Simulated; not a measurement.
# Li2S2O6F2, r2SCAN: a self-consistent calculation at fixed positions

Program: an electronic-structure code (development build), plane waves with its own PAW datasets. The cell is strained, with displaced atoms. It was generated, and needn't be a real material.

## Input

Lengths are in Å, energies in eV and positions fractional. Keys for the starting density, mixing and convergence are left out.

```yaml
crystal:
  lattice:
    - [4.258841, 3.752391, -0.142658]
    - [4.150917, -3.631437, -0.085706]
    - [0.133167, 0.03722, -4.913678]
  atoms:
    - { symbol: Li, position: [0.189426, 0.802806, 0.001446] }
    - { symbol: Li, position: [0.800989, 0.191472, 0.991498] }
    - { symbol: S, position: [0.289049, 0.292667, 0.729911] }
    - { symbol: S, position: [0.716483, 0.702198, 0.26485] }
    - { symbol: O, position: [0.531194, 0.216639, 0.780697] }
    - { symbol: O, position: [0.788083, 0.46694, 0.214369] }
    - { symbol: O, position: [0.463399, 0.78673, 0.221868] }
    - { symbol: O, position: [0.221443, 0.527974, 0.789005] }
    - { symbol: F, position: [0.280864, 0.269019, 0.411349] }
    - { symbol: F, position: [0.719599, 0.730888, 0.586622] }
    - { symbol: O, position: [0.128593, 0.134112, 0.829969] }
    - { symbol: O, position: [0.878752, 0.866977, 0.168672] }
kpoints:
  mp_grid: { grid: [3, 4, 4], shift: [0.0, 0.0, 0.0] }
magnetization:
  spin_polarized: false
scf:
  occupations: { method: fermi_dirac }
  lower_state_search: "off"
hamiltonian:
  pseudopotentials: { kind: paw }
  xc: r2scan
basis:
  ecutwfc: 500
```

## Result

- Free energy: -7253.5388 eV per cell, -604.4616 eV per atom (its zero depends on the PAW datasets)
- Energy extrapolated to zero smearing: -7253.5388 eV per cell
- Valence electrons: 68
- k-points at the start of the run: 26
- Spin: not polarised

Electrons near each atom are the smooth valence density's integral over a sphere (radii in Å: Li 1.40, S 1.32, O 0.95, F 0.96). The spheres may overlap, only waves up to 11 Å⁻¹ are summed, and the values aren't ionic charges.

| Atom | Electrons |
|---|---|
| Li 1 | 3.72 |
| Li 2 | 3.63 |
| S 3 | 11.21 |
| S 4 | 10.70 |
| O 5 | 6.06 |
| O 6 | 6.18 |
| O 7 | 5.96 |
| O 8 | 6.19 |
| F 9 | 6.84 |
| F 10 | 6.83 |
| O 11 | 6.10 |
| O 12 | 6.06 |

Long-wave Fourier components of the smooth valence density, as its integral over the cell times exp(-iG·r), in electrons:

| h k l | d, Å | Re | Im |
|---|---|---|---|
| 1 0 0 | 5.624 | -3.56 | -0.38 |
| 0 1 0 | 5.468 | -3.30 | -0.22 |
| 0 0 1 | 4.908 | 2.73 | 0.03 |
| 1 1 0 | 4.199 | -14.1 | 0.26 |
| 1 0 1 | 3.787 | 19.1 | -0.60 |
| 0 1 1 | 3.698 | 18.1 | 0.00 |
| 1 -1 0 | 3.691 | 16.5 | -0.37 |
| 1 0 -1 | 3.615 | -7.47 | 0.37 |
| 0 1 -1 | 3.608 | -9.64 | -0.01 |
| 1 1 1 | 3.279 | 2.11 | 0.36 |
| 1 1 -1 | 3.109 | 23.3 | 0.36 |
| 1 -1 1 | 2.970 | -10.7 | 0.45 |
| 1 -1 -1 | 2.930 | -8.31 | -0.56 |
| 2 0 0 | 2.812 | -15.8 | 0.71 |

This state isn't known to be the ground state.
